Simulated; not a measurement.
# Al8Ca4, a composed functional: a self-consistent calculation at fixed positions

Program: an electronic-structure code (development build), plane waves with its own PAW datasets. The cell is a crystal's, with a point defect. It was generated, and needn't be a real material.

## Input

Lengths are in Å, energies in eV and positions fractional. Keys for the starting density, mixing and convergence are left out.

```yaml
crystal:
  lattice:
    - [-4.054235, 8.133215, 4.059832]
    - [4.069949, -0.000448, 4.076443]
    - [4.068514, 4.073254, 0.000986]
  atoms:
    - { symbol: Al, position: [0.046065, 0.181056, 0.151707] }
    - { symbol: Ca, position: [0.580045, 0.735553, 0.082544] }
    - { symbol: Ca, position: [0.461249, 0.347467, 0.833004] }
    - { symbol: Ca, position: [0.943861, 0.846835, 0.878193] }
    - { symbol: Al, position: [0.255758, 0.718124, 0.535382] }
    - { symbol: Al, position: [0.762985, 0.241914, 0.481431] }
    - { symbol: Al, position: [0.032322, 0.499758, 0.433097] }
    - { symbol: Al, position: [0.48341, 0.017849, 0.509289] }
    - { symbol: Al, position: [0.254529, 0.687011, 0.060249] }
    - { symbol: Al, position: [0.757357, 0.236713, 0.013205] }
    - { symbol: Ca, position: [0.242943, 0.236849, 0.501133] }
    - { symbol: Al, position: [0.745569, 0.77088, 0.468406] }
kpoints:
  mp_grid: { grid: [2, 4, 4], shift: [0.5, 0.5, 0.0] }
magnetization:
  spin_polarized: false
scf:
  occupations: { method: fermi_dirac }
  lower_state_search: "off"
hamiltonian:
  pseudopotentials: { kind: paw }
  xc:
    exchange: { pbe: { weight: 1.0, kappa: 1.191, mu: 0.2235 } }
    correlation: { pbe: { weight: 1.0, beta: 0.0327 } }
basis:
  ecutwfc: 420
```

## Result

- Free energy: -11658.6792 eV per cell, -971.5566 eV per atom (its zero depends on the PAW datasets)
- Energy extrapolated to zero smearing: -11658.5483 eV per cell
- Valence electrons: 64
- k-points at the start of the run: 16
- Spin: not polarised

Electrons near each atom are the smooth valence density's integral over a sphere (radii in Å: Al 1.40, Ca 1.40). The spheres may overlap, only waves up to 11 Å⁻¹ are summed, and the values aren't ionic charges.

| Atom | Electrons |
|---|---|
| Al 1 | 1.76 |
| Ca 2 | 8.50 |
| Ca 3 | 8.48 |
| Ca 4 | 8.49 |
| Al 5 | 2.03 |
| Al 6 | 1.99 |
| Al 7 | 2.12 |
| Al 8 | 2.03 |
| Al 9 | 2.19 |
| Al 10 | 1.98 |
| Ca 11 | 8.85 |
| Al 12 | 2.00 |

Long-wave Fourier components of the smooth valence density, as the integral over the cell of the density times exp(-iG·r), in electrons:

| h k l | d, Å | Re | Im |
|---|---|---|---|
| 1 0 0 | 9.379 | -5.48 | -2.83 |
| 0 1 0 | 4.915 | 0.04 | -0.21 |
| 1 0 1 | 4.912 | -2.06 | 10.4 |
| 0 1 1 | 4.909 | 3.48 | 13.3 |
| 1 -1 0 | 4.702 | 17.0 | -0.33 |
| 1 1 1 | 4.702 | -3.22 | 8.04 |
| 0 0 1 | 4.700 | 4.30 | 5.31 |
| 2 0 0 | 4.690 | 5.17 | 0.70 |
| 1 1 0 | 4.072 | -4.04 | 5.90 |
| 2 0 1 | 4.070 | 7.09 | 6.73 |
| 1 -1 -1 | 4.065 | -5.81 | -5.83 |
| 2 1 1 | 3.735 | 6.93 | -4.83 |
| 2 -1 0 | 3.732 | -4.22 | -6.02 |
| 1 0 -1 | 3.732 | -4.62 | 9.22 |

This state isn't known to be the ground state.
